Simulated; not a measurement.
# Hf4Te8, a composed functional: a self-consistent calculation at fixed positions

Program: an electronic-structure code (development build), plane waves with its own PAW datasets. The cell is a known structure type with other elements put in, at an estimated volume. It was generated, and needn't be a real material.

## Input

Lengths are in Å, energies in eV and positions fractional. Keys for the starting density, mixing and convergence are left out.

```yaml
crystal:
  lattice:
    - [7.222792, 0.0, 0.0]
    - [0.0, 7.222792, 0.0]
    - [0.0, 0.0, 7.222792]
  atoms:
    - { symbol: Hf, position: [0.0, 0.0, 0.0] }
    - { symbol: Hf, position: [0.5, 0.0, 0.5] }
    - { symbol: Hf, position: [0.5, 0.5, 0.0] }
    - { symbol: Hf, position: [0.0, 0.5, 0.5] }
    - { symbol: Te, position: [0.389, 0.389, 0.389] }
    - { symbol: Te, position: [0.111, 0.611, 0.889] }
    - { symbol: Te, position: [0.889, 0.111, 0.611] }
    - { symbol: Te, position: [0.611, 0.889, 0.111] }
    - { symbol: Te, position: [0.611, 0.611, 0.611] }
    - { symbol: Te, position: [0.889, 0.389, 0.111] }
    - { symbol: Te, position: [0.111, 0.889, 0.389] }
    - { symbol: Te, position: [0.389, 0.111, 0.889] }
kpoints:
  mp_grid: { grid: [3, 3, 3], shift: [0.5, 0.5, 0.5] }
magnetization:
  spin_polarized: false
scf:
  occupations: { method: fermi_dirac }
  lower_state_search: "off"
hamiltonian:
  pseudopotentials: { kind: paw }
  xc: { exchange: { rpw86: 0.66, slater: 0.34 }, correlation: lda }
basis:
  ecutwfc: 420
```

## Result

- Free energy: -118975.5025 eV per cell, -9914.6252 eV per atom (its zero depends on the PAW datasets)
- Energy extrapolated to zero smearing: -118975.3042 eV per cell
- Valence electrons: 232
- k-points at the start of the run: 4
- Spin: not polarised

Electrons near each atom are the smooth valence density's integral over a sphere (radii in Å: Hf 1.40, Te 1.40). The spheres may overlap, only waves up to 11 Å⁻¹ are summed, and the values aren't ionic charges.

| Atom | Electrons |
|---|---|
| Hf 1 | 23.75 |
| Hf 2 | 23.75 |
| Hf 3 | 23.75 |
| Hf 4 | 23.75 |
| Te 5 | 14.22 |
| Te 6 | 14.22 |
| Te 7 | 14.22 |
| Te 8 | 14.22 |
| Te 9 | 14.22 |
| Te 10 | 14.22 |
| Te 11 | 14.22 |
| Te 12 | 14.22 |

Long-wave Fourier components of the smooth valence density, as its integral over the cell times exp(-iG·r), in electrons:

| h k l | d, Å | Re | Im |
|---|---|---|---|
| 1 1 1 | 4.170 | 39.6 | 0.00 |
| 1 1 -1 | 4.170 | 39.6 | 0.00 |
| 1 -1 1 | 4.170 | 39.6 | 0.00 |
| 1 -1 -1 | 4.170 | 39.6 | 0.00 |
| 0 0 2 | 3.611 | 92.0 | 0.00 |
| 0 2 0 | 3.611 | 92.0 | 0.00 |
| 2 0 0 | 3.611 | 92.0 | 0.00 |
| 0 2 1 | 3.230 | 50.9 | 0.00 |
| 0 2 -1 | 3.230 | -50.9 | 0.00 |
| 1 0 2 | 3.230 | 50.9 | 0.00 |
| 1 0 -2 | 3.230 | -50.9 | 0.00 |
| 2 1 0 | 3.230 | 50.9 | 0.00 |
| 2 -1 0 | 3.230 | -50.9 | 0.00 |
| 1 1 2 | 2.949 | -35.9 | 0.00 |

This state isn't known to be the ground state.
